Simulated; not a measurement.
# Ge4Rh4Ho4, a composed functional: a self-consistent calculation at fixed positions

Program: an electronic-structure code (development build), plane waves with its own PAW datasets. The cell is a known structure type with other elements put in, at an estimated volume. It was generated, and needn't be a real material.

## Input

Lengths are in Å, energies in eV and positions fractional. Keys for the starting density, mixing and convergence are left out.

```yaml
crystal:
  lattice:
    - [6.784063, 0.0, 0.0]
    - [0.0, 4.246082, 0.0]
    - [0.0, 0.0, 7.546465]
  atoms:
    - { symbol: Ge, position: [0.788, 0.25, 0.607] }
    - { symbol: Ge, position: [0.712, 0.75, 0.107] }
    - { symbol: Ge, position: [0.288, 0.25, 0.893] }
    - { symbol: Ge, position: [0.212, 0.75, 0.393] }
    - { symbol: Rh, position: [0.155, 0.25, 0.561] }
    - { symbol: Rh, position: [0.345, 0.75, 0.061] }
    - { symbol: Rh, position: [0.655, 0.25, 0.939] }
    - { symbol: Rh, position: [0.845, 0.75, 0.439] }
    - { symbol: Ho, position: [0.506, 0.25, 0.301] }
    - { symbol: Ho, position: [0.994, 0.75, 0.801] }
    - { symbol: Ho, position: [0.006, 0.25, 0.199] }
    - { symbol: Ho, position: [0.494, 0.75, 0.699] }
kpoints:
  mp_grid: { grid: [3, 4, 3], shift: [0.0, 0.0, 0.5] }
magnetization:
  spin_polarized: false
scf:
  occupations: { method: fermi_dirac }
  lower_state_search: "off"
hamiltonian:
  pseudopotentials: { kind: paw }
  xc:
    exchange: { pbe: { weight: 1.0, kappa: 0.516, mu: 0.2414 } }
    correlation: pbe
basis:
  ecutwfc: 420
```

## Result

- Free energy: -88163.8604 eV per cell, -7346.9884 eV per atom (its zero depends on the PAW datasets)
- Energy extrapolated to zero smearing: -88162.5084 eV per cell
- Valence electrons: 208
- k-points at the start of the run: 12
- Spin: not polarised

Electrons near each atom are the smooth valence density's integral over a sphere (radii in Å: Ge 1.40, Rh 1.40, Ho 1.40). The spheres may overlap, only waves up to 11 Å⁻¹ are summed, and the values aren't ionic charges.

| Atom | Electrons |
|---|---|
| Ge 1 | 13.27 |
| Ge 2 | 13.27 |
| Ge 3 | 13.27 |
| Ge 4 | 13.27 |
| Rh 5 | 16.45 |
| Rh 6 | 16.45 |
| Rh 7 | 16.45 |
| Rh 8 | 16.45 |
| Ho 9 | 19.05 |
| Ho 10 | 19.05 |
| Ho 11 | 19.05 |
| Ho 12 | 19.05 |

Long-wave Fourier components of the smooth valence density, as its integral over the cell times exp(-iG·r), in electrons:

| h k l | d, Å | Re | Im |
|---|---|---|---|
| 1 0 1 | 5.045 | -16.7 | 0.00 |
| 1 0 -1 | 5.045 | -16.7 | 0.00 |
| 0 0 2 | 3.773 | -3.85 | 0.00 |
| 0 1 1 | 3.700 | -12.9 | 0.00 |
| 0 1 -1 | 3.700 | 12.9 | 0.00 |
| 2 0 0 | 3.392 | 4.34 | 0.00 |
| 1 0 2 | 3.297 | 10.8 | 0.00 |
| 1 0 -2 | 3.297 | -10.8 | 0.00 |
| 1 1 1 | 3.249 | 3.68 | 0.00 |
| 1 1 -1 | 3.249 | 3.68 | 0.00 |
| 1 -1 1 | 3.249 | -3.68 | 0.00 |
| 1 -1 -1 | 3.249 | -3.68 | 0.00 |
| 2 1 0 | 2.650 | -22.8 | 0.00 |
| 2 -1 0 | 2.650 | 22.8 | 0.00 |

This state isn't known to be the ground state.
